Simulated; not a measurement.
# Lu2V2O8, PBE: a self-consistent calculation at fixed positions

Program: an electronic-structure code (development build), plane waves with its own PAW datasets. The cell is a slab in vacuum. It was generated, and needn't be a real material.

## Input

Lengths are in Å, energies in eV and positions fractional. Keys for the starting density, mixing and convergence are left out.

```yaml
crystal:
  lattice:
    - [6.033177, 0.0, 0.0]
    - [-0.911205, 9.48714, 0.0]
    - [0.0, 0.0, 10.24055]
  atoms:
    - { symbol: Lu, position: [0.551179, 0.670895, 0.249367] }
    - { symbol: Lu, position: [0.080885, 0.812585, 0.03516] }
    - { symbol: V, position: [0.394751, 0.051001, 0.174667] }
    - { symbol: V, position: [0.23625, 0.432304, 0.107847] }
    - { symbol: O, position: [0.412571, 0.873072, 0.184713] }
    - { symbol: O, position: [0.901954, 0.839132, 0.235502] }
    - { symbol: O, position: [0.171317, 0.069311, 0.079422] }
    - { symbol: O, position: [0.996097, 0.345554, 0.164894] }
    - { symbol: O, position: [0.225933, 0.608601, 0.100726] }
    - { symbol: O, position: [0.641747, 0.137454, 0.118819] }
    - { symbol: O, position: [0.456253, 0.416652, 0.209433] }
    - { symbol: O, position: [0.731264, 0.644018, 0.045836] }
kpoints:
  mp_grid: { grid: [3, 2, 1], shift: [0.5, 0.0, 0.0] }
magnetization:
  spin_polarized: false
scf:
  occupations: { method: fermi_dirac }
  lower_state_search: "off"
hamiltonian:
  pseudopotentials: { kind: paw }
  xc: pbe
basis:
  ecutwfc: 420
```

## Result

- Free energy: -39829.3485 eV per cell, -3319.1124 eV per atom (its zero depends on the PAW datasets)
- Energy extrapolated to zero smearing: -39829.2539 eV per cell
- Valence electrons: 124
- k-points at the start of the run: 4
- Spin: not polarised

Electrons near each atom are the smooth valence density's integral over a sphere (radii in Å: Lu 1.40, V 1.40, O 0.95). The spheres may overlap, only waves up to 11 Å⁻¹ are summed, and the values aren't ionic charges.

| Atom | Electrons |
|---|---|
| Lu 1 | 22.67 |
| Lu 2 | 22.66 |
| V 3 | 13.97 |
| V 4 | 14.08 |
| O 5 | 5.72 |
| O 6 | 5.42 |
| O 7 | 5.64 |
| O 8 | 5.54 |
| O 9 | 5.73 |
| O 10 | 5.52 |
| O 11 | 5.63 |
| O 12 | 5.42 |

Long-wave Fourier components of the smooth valence density, as its integral over the cell times exp(-iG·r), in electrons:

| h k l | d, Å | Re | Im |
|---|---|---|---|
| 0 0 1 | 10.241 | 66.2 | -82.2 |
| 0 1 0 | 9.487 | -1.97 | 36.4 |
| 0 1 1 | 6.960 | 23.9 | 21.3 |
| 0 1 -1 | 6.960 | -15.2 | 11.0 |
| 1 0 0 | 6.005 | -9.85 | -22.6 |
| 1 -1 0 | 5.309 | 12.3 | -5.47 |
| 1 0 1 | 5.180 | 4.56 | 1.25 |
| 1 0 -1 | 5.180 | 24.2 | -45.8 |
| 0 0 2 | 5.120 | -13.1 | -59.9 |
| 1 1 0 | 4.868 | 4.65 | -1.77 |
| 0 2 0 | 4.744 | -10.2 | -1.15 |
| 1 -1 1 | 4.713 | 6.57 | -28.3 |
| 1 -1 -1 | 4.713 | -12.7 | -5.09 |
| 0 1 2 | 4.506 | 8.16 | -1.78 |

This state isn't known to be the ground state.
